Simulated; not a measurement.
# Na3SO4F, HSE06: a self-consistent calculation at fixed positions

Program: an electronic-structure code (development build), plane waves with its own PAW datasets. The cell matches entry 9000296 of the Crystallography Open Database, at 1.010 times its volume per atom.

## Input

Lengths are in Å, energies in eV and positions fractional. Keys for the starting density, mixing and convergence are left out.

```yaml
crystal:
  lattice:
    - [4.861931, 0.0, 0.0]
    - [-0.15272, 4.859534, 0.0]
    - [-0.15272, -0.157596, 4.856975]
  atoms:
    - { symbol: Na, position: [0.5, 0.5, 0.0] }
    - { symbol: Na, position: [0.0, 0.5, 0.5] }
    - { symbol: Na, position: [0.5, 0.0, 0.5] }
    - { symbol: S, position: [0.496, 0.496, 0.496] }
    - { symbol: O, position: [0.315, 0.315, 0.315] }
    - { symbol: O, position: [0.671, 0.671, 0.325] }
    - { symbol: O, position: [0.325, 0.671, 0.671] }
    - { symbol: O, position: [0.671, 0.325, 0.671] }
    - { symbol: F, position: [0.0, 0.0, 0.0] }
kpoints:
  mp_grid: { grid: [2, 2, 2], shift: [0, 0, 0] }
magnetization:
  spin_polarized: false
scf:
  occupations: { method: fermi_dirac }
hamiltonian:
  pseudopotentials: { kind: paw }
  xc: hse06
basis:
  ecutwfc: 420
```

## Result

The hybrid ran on the mesh above. Its free energy and density were then corrected to a 4×4×4 mesh, by adding the change that a PBE run showed between the two meshes.

- Free energy: -8437.5270 eV per cell, -937.5030 eV per atom (its zero depends on the PAW datasets)
- Valence electrons: 64
- k-points at the start of the run: 4
- Spin: not polarised

Electrons near each atom are the smooth valence density's integral over a sphere (radii in Å: Na 1.40, S 1.32, O 0.95, F 0.96). The spheres may overlap, only waves up to 11 Å⁻¹ are summed, and the values aren't ionic charges.

| Atom | Electrons |
|---|---|
| Na 1 | 9.41 |
| Na 2 | 9.41 |
| Na 3 | 9.41 |
| S 4 | 10.50 |
| O 5 | 6.05 |
| O 6 | 6.07 |
| O 7 | 6.07 |
| O 8 | 6.07 |
| F 9 | 6.68 |

Long-wave Fourier components of the smooth valence density, as the integral over the cell of the density times exp(-iG·r), in electrons:

| h k l | d, Å | Re | Im |
|---|---|---|---|
| 1 0 0 | 4.857 | -14.8 | -0.36 |
| 0 0 1 | 4.857 | -14.8 | -0.36 |
| 0 1 0 | 4.857 | -14.8 | -0.36 |
| 1 0 -1 | 3.491 | 6.16 | 0.00 |
| 0 1 -1 | 3.491 | 6.16 | 0.00 |
| 1 -1 0 | 3.491 | 6.16 | 0.00 |
| 1 1 0 | 3.380 | 5.50 | -0.14 |
| 1 0 1 | 3.380 | 5.50 | -0.14 |
| 0 1 1 | 3.380 | 5.50 | -0.14 |
| 1 1 -1 | 2.835 | 21.7 | -12.4 |
| 1 -1 1 | 2.835 | 21.7 | -12.4 |
| 1 -1 -1 | 2.835 | 21.7 | 12.4 |
| 1 1 1 | 2.717 | 20.3 | 12.4 |
| 2 0 0 | 2.429 | 15.5 | -0.44 |

This state isn't known to be the ground state.
